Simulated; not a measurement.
# P8Pb8, a composed functional: a self-consistent calculation at fixed positions

Program: an electronic-structure code (development build), plane waves with its own PAW datasets. The cell is a slab in vacuum. It was generated, and needn't be a real material.

## Input

Lengths are in Å, energies in eV and positions fractional. Keys for the starting density, mixing and convergence are left out.

```yaml
crystal:
  lattice:
    - [12.815606, 0.0, 0.0]
    - [-0.190317, 6.903666, 0.0]
    - [0.0, 0.0, 18.034082]
  atoms:
    - { symbol: P, position: [0.402113, 0.292406, 0.137427] }
    - { symbol: P, position: [0.090038, 0.779031, 0.051448] }
    - { symbol: P, position: [0.549615, 0.752934, 0.252371] }
    - { symbol: P, position: [0.872526, 0.252894, 0.337974] }
    - { symbol: Pb, position: [0.347586, 0.79869, 0.089378] }
    - { symbol: Pb, position: [0.127767, 0.308262, 0.101075] }
    - { symbol: Pb, position: [0.607169, 0.229174, 0.292219] }
    - { symbol: Pb, position: [0.82456, 0.749237, 0.29329] }
    - { symbol: Pb, position: [0.314105, 0.391946, 0.327577] }
    - { symbol: Pb, position: [0.099236, 0.890431, 0.252918] }
    - { symbol: Pb, position: [0.637093, 0.627923, 0.061544] }
    - { symbol: Pb, position: [0.846375, 0.127543, 0.143447] }
    - { symbol: P, position: [0.583096, 0.119558, 0.086455] }
    - { symbol: P, position: [0.882518, 0.631111, 0.092611] }
    - { symbol: P, position: [0.376872, 0.877408, 0.29315] }
    - { symbol: P, position: [0.054968, 0.398001, 0.289722] }
kpoints:
  mp_grid: { grid: [2, 3, 1], shift: [0.5, 0.0, 0.0] }
magnetization:
  spin_polarized: false
scf:
  occupations: { method: fermi_dirac }
  lower_state_search: "off"
hamiltonian:
  pseudopotentials: { kind: paw }
  xc: { exchange: pbe, correlation: pbe }
basis:
  ecutwfc: 420
```

## Result

- Free energy: -101279.7398 eV per cell, -6329.9837 eV per atom (its zero depends on the PAW datasets)
- Energy extrapolated to zero smearing: -101279.5122 eV per cell
- Valence electrons: 152
- k-points at the start of the run: 3
- Spin: not polarised

Electrons near each atom are the smooth valence density's integral over a sphere (radii in Å: P 1.39, Pb 1.40). The spheres may overlap, only waves up to 11 Å⁻¹ are summed, and the values aren't ionic charges.

| Atom | Electrons |
|---|---|
| P 1 | 3.86 |
| P 2 | 3.86 |
| P 3 | 3.94 |
| P 4 | 3.90 |
| Pb 5 | 11.73 |
| Pb 6 | 11.75 |
| Pb 7 | 11.73 |
| Pb 8 | 11.76 |
| Pb 9 | 11.74 |
| Pb 10 | 11.75 |
| Pb 11 | 11.75 |
| Pb 12 | 11.75 |
| P 13 | 3.87 |
| P 14 | 3.87 |
| P 15 | 3.95 |
| P 16 | 3.92 |

Long-wave Fourier components of the smooth valence density, as its integral over the cell times exp(-iG·r), in electrons:

| h k l | d, Å | Re | Im |
|---|---|---|---|
| 0 0 1 | 18.034 | 40.8 | -112 |
| 1 0 0 | 12.811 | 1.24 | 0.99 |
| 1 0 1 | 10.444 | 1.30 | -3.75 |
| 1 0 -1 | 10.444 | -1.60 | 3.15 |
| 0 0 2 | 9.017 | -34.1 | -27.8 |
| 1 0 2 | 7.374 | -7.66 | -7.21 |
| 1 0 -2 | 7.374 | -5.81 | 0.76 |
| 0 1 0 | 6.904 | 0.35 | 1.15 |
| 0 1 1 | 6.447 | -2.30 | 5.44 |
| 0 1 -1 | 6.447 | 4.64 | 14.0 |
| 2 0 0 | 6.405 | -7.09 | -2.07 |
| 1 -1 0 | 6.149 | 8.07 | 4.32 |
| 2 0 1 | 6.036 | 2.90 | -5.50 |
| 2 0 -1 | 6.036 | -1.41 | -15.1 |

This state isn't known to be the ground state.
